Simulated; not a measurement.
# Se8Bi6, r2SCAN: a self-consistent calculation at fixed positions

Program: an electronic-structure code (development build), plane waves with its own PAW datasets. The cell is a known structure type with other elements put in, at an estimated volume. It was generated, and needn't be a real material.

## Input

Lengths are in Å, energies in eV and positions fractional. Keys for the starting density, mixing and convergence are left out.

```yaml
crystal:
  lattice:
    - [-4.612462, 4.612462, 4.612462]
    - [4.612462, -4.612462, 4.612462]
    - [4.612462, 4.612462, -4.612462]
  atoms:
    - { symbol: Se, position: [0.166, 0.166, 0.166] }
    - { symbol: Se, position: [0.834, 0.5, 0.0] }
    - { symbol: Se, position: [0.5, 0.0, 0.334] }
    - { symbol: Se, position: [0.0, 0.834, 0.5] }
    - { symbol: Se, position: [0.334, 0.5, 0.0] }
    - { symbol: Se, position: [0.666, 0.666, 0.666] }
    - { symbol: Se, position: [0.0, 0.334, 0.5] }
    - { symbol: Se, position: [0.5, 0.0, 0.834] }
    - { symbol: Bi, position: [0.25, 0.625, 0.375] }
    - { symbol: Bi, position: [0.375, 0.25, 0.625] }
    - { symbol: Bi, position: [0.75, 0.875, 0.125] }
    - { symbol: Bi, position: [0.125, 0.75, 0.875] }
    - { symbol: Bi, position: [0.625, 0.375, 0.25] }
    - { symbol: Bi, position: [0.875, 0.125, 0.75] }
kpoints:
  mp_grid: { grid: [3, 3, 3], shift: [0.5, 0.5, 0.5] }
magnetization:
  spin_polarized: false
scf:
  occupations: { method: fermi_dirac }
  lower_state_search: "off"
hamiltonian:
  pseudopotentials: { kind: paw }
  xc: r2scan
basis:
  ecutwfc: 500
```

## Result

- Free energy: -118293.4072 eV per cell, -8449.5291 eV per atom (its zero depends on the PAW datasets)
- Energy extrapolated to zero smearing: -118293.2529 eV per cell
- Valence electrons: 218
- k-points at the start of the run: 4
- Spin: not polarised

Electrons near each atom are the smooth valence density's integral over a sphere (radii in Å: Se 1.40, Bi 1.40). The spheres may overlap, only waves up to 11 Å⁻¹ are summed, and the values aren't ionic charges.

| Atom | Electrons |
|---|---|
| Se 1 | 14.84 |
| Se 2 | 14.84 |
| Se 3 | 14.84 |
| Se 4 | 14.84 |
| Se 5 | 14.84 |
| Se 6 | 14.84 |
| Se 7 | 14.84 |
| Se 8 | 14.84 |
| Bi 9 | 12.55 |
| Bi 10 | 12.55 |
| Bi 11 | 12.55 |
| Bi 12 | 12.55 |
| Bi 13 | 12.55 |
| Bi 14 | 12.55 |

Long-wave Fourier components of the smooth valence density, as the integral over the cell of the density times exp(-iG·r), in electrons:

| h k l | d, Å | Re | Im |
|---|---|---|---|
| 0 1 1 | 3.766 | -17.7 | 5.51 |
| 0 1 -2 | 3.766 | -17.7 | 5.51 |
| 1 0 -2 | 3.766 | 17.7 | -5.51 |
| 1 1 -2 | 3.766 | 17.7 | -5.51 |
| 1 -2 0 | 3.766 | -17.7 | 5.51 |
| 1 -2 1 | 3.766 | 17.7 | -5.51 |
| 2 0 -1 | 3.766 | -17.7 | -5.51 |
| 2 -1 0 | 3.766 | 17.7 | 5.51 |
| 2 -1 -1 | 3.766 | 17.7 | 5.51 |
| 0 2 -1 | 3.766 | 17.7 | 5.51 |
| 1 0 1 | 3.766 | -17.7 | 5.51 |
| 1 1 0 | 3.766 | -17.7 | 5.51 |
| 2 0 -2 | 3.261 | 6.28 | 0.00 |
| 2 -2 0 | 3.261 | 6.28 | 0.00 |

This state isn't known to be the ground state.
